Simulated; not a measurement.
# SiP5Sn4, a composed functional: a self-consistent calculation at fixed positions

Program: an electronic-structure code (development build), plane waves with its own PAW datasets. The cell is a known structure type with other elements put in, at an estimated volume. It was generated, and needn't be a real material.

## Input

Lengths are in Å, energies in eV and positions fractional. Keys for the starting density, mixing and convergence are left out.

```yaml
crystal:
  lattice:
    - [4.881885, 0.0, 0.0]
    - [-2.440942, 4.227837, 0.0]
    - [-2.440942, 1.409279, 10.959189]
  atoms:
    - { symbol: Si, position: [0.499, 0.501, 0.497] }
    - { symbol: P, position: [0.591, 0.409, 0.773] }
    - { symbol: P, position: [0.939, 0.061, 0.817] }
    - { symbol: Sn, position: [0.7673, 0.2327, 0.3019] }
    - { symbol: Sn, position: [0.6785, 0.3215, 0.0355] }
    - { symbol: P, position: [0.855, 0.145, 0.565] }
    - { symbol: Sn, position: [0.2213, 0.7787, 0.6639] }
    - { symbol: P, position: [0.06, 0.94, 0.18] }
    - { symbol: Sn, position: [0.3137, 0.6863, 0.9411] }
    - { symbol: P, position: [0.138, 0.862, 0.414] }
kpoints:
  mp_grid: { grid: [4, 4, 2], shift: [0.0, 0.0, 0.0] }
magnetization:
  spin_polarized: false
scf:
  occupations: { method: cold, width: 0.0385 }
  lower_state_search: "off"
hamiltonian:
  pseudopotentials: { kind: paw }
  xc: { exchange: { rpbe: 0.84, pbe: 0.16 }, correlation: pbe }
basis:
  ecutwfc: 420
```

## Result

- Free energy: -28550.5407 eV per cell, -2855.0541 eV per atom (its zero depends on the PAW datasets)
- Energy extrapolated to zero smearing: -28550.5395 eV per cell
- Valence electrons: 85
- k-points at the start of the run: 14
- Spin: not polarised

Electrons near each atom are the smooth valence density's integral over a sphere (radii in Å: Si 1.40, P 1.39, Sn 1.40). The spheres may overlap, only waves up to 11 Å⁻¹ are summed, and the values aren't ionic charges.

| Atom | Electrons |
|---|---|
| Si 1 | 2.77 |
| P 2 | 4.15 |
| P 3 | 4.09 |
| Sn 4 | 12.05 |
| Sn 5 | 12.17 |
| P 6 | 4.18 |
| Sn 7 | 12.12 |
| P 8 | 4.10 |
| Sn 9 | 12.14 |
| P 10 | 4.22 |

Long-wave Fourier components of the smooth valence density, as its integral over the cell times exp(-iG·r), in electrons:

| h k l | d, Å | Re | Im |
|---|---|---|---|
| 0 0 1 | 10.959 | 6.96 | 4.67 |
| 0 0 2 | 5.480 | 3.02 | 1.17 |
| 1 0 0 | 4.193 | -0.79 | 1.57 |
| 1 -1 -1 | 4.193 | -0.80 | -1.57 |
| 0 1 0 | 4.193 | -0.79 | -1.57 |
| 1 0 -1 | 4.095 | -26.5 | 4.67 |
| 1 -1 0 | 4.095 | -26.5 | -4.67 |
| 0 1 1 | 4.095 | -26.5 | -4.67 |
| 0 1 -1 | 3.760 | 8.98 | 0.28 |
| 1 0 1 | 3.760 | 8.98 | -0.28 |
| 1 -1 -2 | 3.760 | 8.98 | 0.27 |
| 0 0 3 | 3.653 | 20.6 | 5.73 |
| 1 0 -2 | 3.556 | -5.60 | -0.68 |
| 1 -1 1 | 3.556 | -5.59 | 0.66 |

This state isn't known to be the ground state.
